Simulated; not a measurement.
# NiO2Ag2, r2SCAN +U: a self-consistent calculation at fixed positions

Program: an electronic-structure code (development build), plane waves with its own PAW datasets. The cell is strained, with displaced atoms. It was generated, and needn't be a real material.

## Input

Lengths are in Å, energies in eV and positions fractional. Keys for the starting density, mixing and convergence are left out.

```yaml
crystal:
  lattice:
    - [-0.012368, 3.003948, 0.001614]
    - [2.607893, -1.512685, 0.006377]
    - [-0.896267, 1.501098, -8.315614]
  atoms:
    - { symbol: Ni, position: [0.000522, 0.014745, 0.001168] }
    - { symbol: O, position: [0.396628, 0.663392, 0.879509] }
    - { symbol: O, position: [0.610334, 0.351446, 0.12492] }
    - { symbol: Ag, position: [0.797501, 0.228639, 0.635925] }
    - { symbol: Ag, position: [0.223042, 0.788363, 0.361838] }
kpoints:
  mp_grid: { grid: [7, 7, 2], shift: [0.5, 0.5, 0.5] }
magnetization:
  spin_polarized: true
scf:
  occupations: { method: fermi_dirac }
hamiltonian:
  pseudopotentials: { kind: paw }
  xc: r2scan
  hubbard: { projectors: atomic, sites: [{ species: Ni, l: d, u_eff: 5.33 }] }
basis:
  ecutwfc: 500
```

## Result

- Free energy: -22186.3261 eV per cell, -4437.2652 eV per atom (its zero depends on the PAW datasets)
- Energy extrapolated to zero smearing: -22186.2998 eV per cell
- Valence electrons: 68
- k-points at the start of the run: 49
- Spin: collinear
- Total spin moment of the cell: about 1.0 μB

Electrons near each atom are the smooth valence density's integral over a sphere (radii in Å: Ni 1.38, O 0.95, Ag 1.40). The spheres may overlap, only waves up to 11 Å⁻¹ are summed, and the values aren't ionic charges. The spin moments are the program's own, from other spheres that don't overlap.

| Atom | Electrons | Spin moment, μB |
|---|---|---|
| Ni 1 | 17.93 | 1.45 |
| O 2 | 5.61 | -0.24 |
| O 3 | 5.61 | -0.24 |
| Ag 4 | 17.92 | -0.01 |
| Ag 5 | 17.92 | -0.01 |

Eigenvalues of the Hubbard occupation matrices (spin up; spin down):

- Ni 1 3d: 0.92 0.97 1.00 1.00 1.00; 0.21 0.26 1.00 1.00 1.00

Long-wave Fourier components of the smooth valence density, as the integral over the cell of the density times exp(-iG·r), in electrons:

| h k l | d, Å | Re | Im |
|---|---|---|---|
| 0 0 1 | 8.314 | 2.20 | -0.41 |
| 0 0 2 | 4.157 | 11.0 | -0.29 |
| 0 0 3 | 2.771 | 27.2 | 0.38 |
| 1 -1 1 | 2.597 | 12.8 | 0.93 |
| 0 1 0 | 2.586 | 12.1 | -1.17 |
| 1 0 0 | 2.579 | 11.4 | -0.24 |
| 1 -1 0 | 2.554 | -8.54 | 1.31 |
| 0 1 -1 | 2.550 | -5.42 | 0.06 |
| 1 0 1 | 2.536 | -8.22 | 1.03 |
| 1 -1 2 | 2.410 | 15.7 | 0.95 |
| 1 0 -1 | 2.397 | 16.7 | -0.76 |
| 0 1 1 | 2.396 | 17.5 | -1.35 |
| 0 1 -2 | 2.312 | 36.3 | -2.29 |
| 1 -1 -1 | 2.311 | 34.3 | 0.96 |

This state isn't known to be the ground state.
